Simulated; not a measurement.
# LaPb, PBEsol with spin-orbit coupling: a self-consistent calculation at fixed positions

Program: an electronic-structure code (development build), plane waves with its own PAW datasets. The cell is a known structure type with other elements put in, at an estimated volume. It was generated, and needn't be a real material.

## Input

Lengths are in Å, energies in eV and positions fractional. Keys for the starting density, mixing and convergence are left out.

```yaml
crystal:
  lattice:
    - [0.0, 3.312867, 3.312867]
    - [3.312867, 0.0, 3.312867]
    - [3.312867, 3.312867, 0.0]
  atoms:
    - { symbol: La, position: [0.0, 0.0, 0.0] }
    - { symbol: Pb, position: [0.5, 0.5, 0.5] }
kpoints:
  mp_grid: { grid: [5, 5, 5], shift: [0.0, 0.0, 0.0] }
magnetization:
  noncollinear: true
  spin_orbit: true
scf:
  occupations: { method: fermi_dirac }
hamiltonian:
  pseudopotentials: { kind: paw_fr }
  xc: pbesol
basis:
  ecutwfc: 420
```

## Result

- Free energy: -17960.2922 eV per cell, -8980.1461 eV per atom (its zero depends on the PAW datasets)
- Energy extrapolated to zero smearing: -17960.2539 eV per cell
- Valence electrons: 25
- k-points at the start of the run: 10
- Spin: spinor wavefunctions, with every site's spin moment under 0.01 μB

Electrons near each atom are the smooth valence density's integral over a sphere (radii in Å: La 1.40, Pb 1.40). The spheres may overlap, only waves up to 11 Å⁻¹ are summed, and the values aren't ionic charges.

| Atom | Electrons |
|---|---|
| La 1 | 8.15 |
| Pb 2 | 12.21 |

Long-wave Fourier components of the smooth valence density, as its integral over the cell times exp(-iG·r), in electrons:

| h k l | d, Å | Re | Im |
|---|---|---|---|
| 0 0 1 | 3.825 | -3.77 | 0.00 |
| 0 1 0 | 3.825 | -3.77 | 0.00 |
| 1 0 0 | 3.825 | -3.77 | 0.00 |
| 1 1 1 | 3.825 | -3.77 | 0.00 |
| 0 1 1 | 3.313 | 12.9 | 0.00 |
| 1 0 1 | 3.313 | 12.9 | 0.00 |
| 1 1 0 | 3.313 | 12.9 | 0.00 |
| 1 2 1 | 2.343 | 7.83 | 0.00 |
| 2 1 1 | 2.343 | 7.83 | 0.00 |
| 0 1 -1 | 2.343 | 7.83 | 0.00 |
| 1 0 -1 | 2.343 | 7.83 | 0.00 |
| 1 1 2 | 2.343 | 7.83 | 0.00 |
| 1 -1 0 | 2.343 | 7.83 | 0.00 |
| 0 1 2 | 1.998 | -2.72 | 0.00 |

This state isn't known to be the ground state.
